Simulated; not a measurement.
# As6Zn8, r2SCAN: a self-consistent calculation at fixed positions

Program: an electronic-structure code (development build), plane waves with its own PAW datasets. The cell is a known structure type with other elements put in, at an estimated volume. It was generated, and needn't be a real material.

## Input

Lengths are in Å, energies in eV and positions fractional. Keys for the starting density, mixing and convergence are left out.

```yaml
crystal:
  lattice:
    - [0.0, 3.455392, 0.0]
    - [6.989154, -1.727696, 0.0]
    - [1.716402, 0.0, -9.241942]
  atoms:
    - { symbol: As, position: [0.06945, 0.1389, 0.73377] }
    - { symbol: As, position: [0.93055, 0.8611, 0.26623] }
    - { symbol: Zn, position: [0.0, 0.0, 0.0] }
    - { symbol: As, position: [0.82122, 0.64244, 0.65173] }
    - { symbol: As, position: [0.17878, 0.35756, 0.34827] }
    - { symbol: Zn, position: [0.0, 0.0, 0.5] }
    - { symbol: Zn, position: [0.4382, 0.8764, 0.72691] }
    - { symbol: Zn, position: [0.5618, 0.1236, 0.27309] }
    - { symbol: Zn, position: [0.22512, 0.45024, 0.82253] }
    - { symbol: Zn, position: [0.77488, 0.54976, 0.17747] }
    - { symbol: As, position: [0.35916, 0.71832, 0.98957] }
    - { symbol: As, position: [0.64084, 0.28168, 0.01043] }
    - { symbol: Zn, position: [0.65796, 0.31592, 0.5556] }
    - { symbol: Zn, position: [0.34204, 0.68408, 0.4444] }
kpoints:
  mp_grid: { grid: [5, 3, 2], shift: [0.0, 0.0, 0.5] }
magnetization:
  spin_polarized: false
scf:
  occupations: { method: fermi_dirac }
  lower_state_search: "off"
hamiltonian:
  pseudopotentials: { kind: paw }
  xc: r2scan
basis:
  ecutwfc: 500
```

## Result

- Free energy: -55791.0349 eV per cell, -3985.0739 eV per atom (its zero depends on the PAW datasets)
- Energy extrapolated to zero smearing: -55790.9718 eV per cell
- Valence electrons: 186
- k-points at the start of the run: 15
- Spin: not polarised

Electrons near each atom are the smooth valence density's integral over a sphere (radii in Å: As 1.40, Zn 1.40). The spheres may overlap, only waves up to 11 Å⁻¹ are summed, and the values aren't ionic charges.

| Atom | Electrons |
|---|---|
| As 1 | 14.39 |
| As 2 | 14.39 |
| Zn 3 | 11.38 |
| As 4 | 14.41 |
| As 5 | 14.41 |
| Zn 6 | 11.41 |
| Zn 7 | 11.47 |
| Zn 8 | 11.47 |
| Zn 9 | 11.42 |
| Zn 10 | 11.42 |
| As 11 | 14.16 |
| As 12 | 14.16 |
| Zn 13 | 11.38 |
| Zn 14 | 11.38 |

Long-wave Fourier components of the smooth valence density, as its integral over the cell times exp(-iG·r), in electrons:

| h k l | d, Å | Re | Im |
|---|---|---|---|
| 0 0 1 | 9.242 | -5.62 | 0.00 |
| 0 1 0 | 6.872 | 2.95 | 0.00 |
| 0 1 1 | 6.071 | -1.01 | 0.00 |
| 0 1 -1 | 5.088 | 0.16 | 0.00 |
| 0 0 2 | 4.621 | -3.94 | 0.00 |
| 0 1 2 | 4.207 | 4.69 | 0.00 |
| 0 1 -2 | 3.546 | -10.4 | 0.00 |
| 0 2 0 | 3.436 | -7.93 | 0.00 |
| 0 2 1 | 3.432 | 8.47 | 0.00 |
| 1 0 0 | 3.351 | 9.64 | 0.00 |
| 1 -1 0 | 3.351 | 9.65 | 0.00 |
| 1 0 1 | 3.196 | 3.38 | 0.00 |
| 1 -1 -1 | 3.196 | 3.39 | 0.00 |
| 1 0 -1 | 3.106 | -19.1 | 0.00 |

This state isn't known to be the ground state.
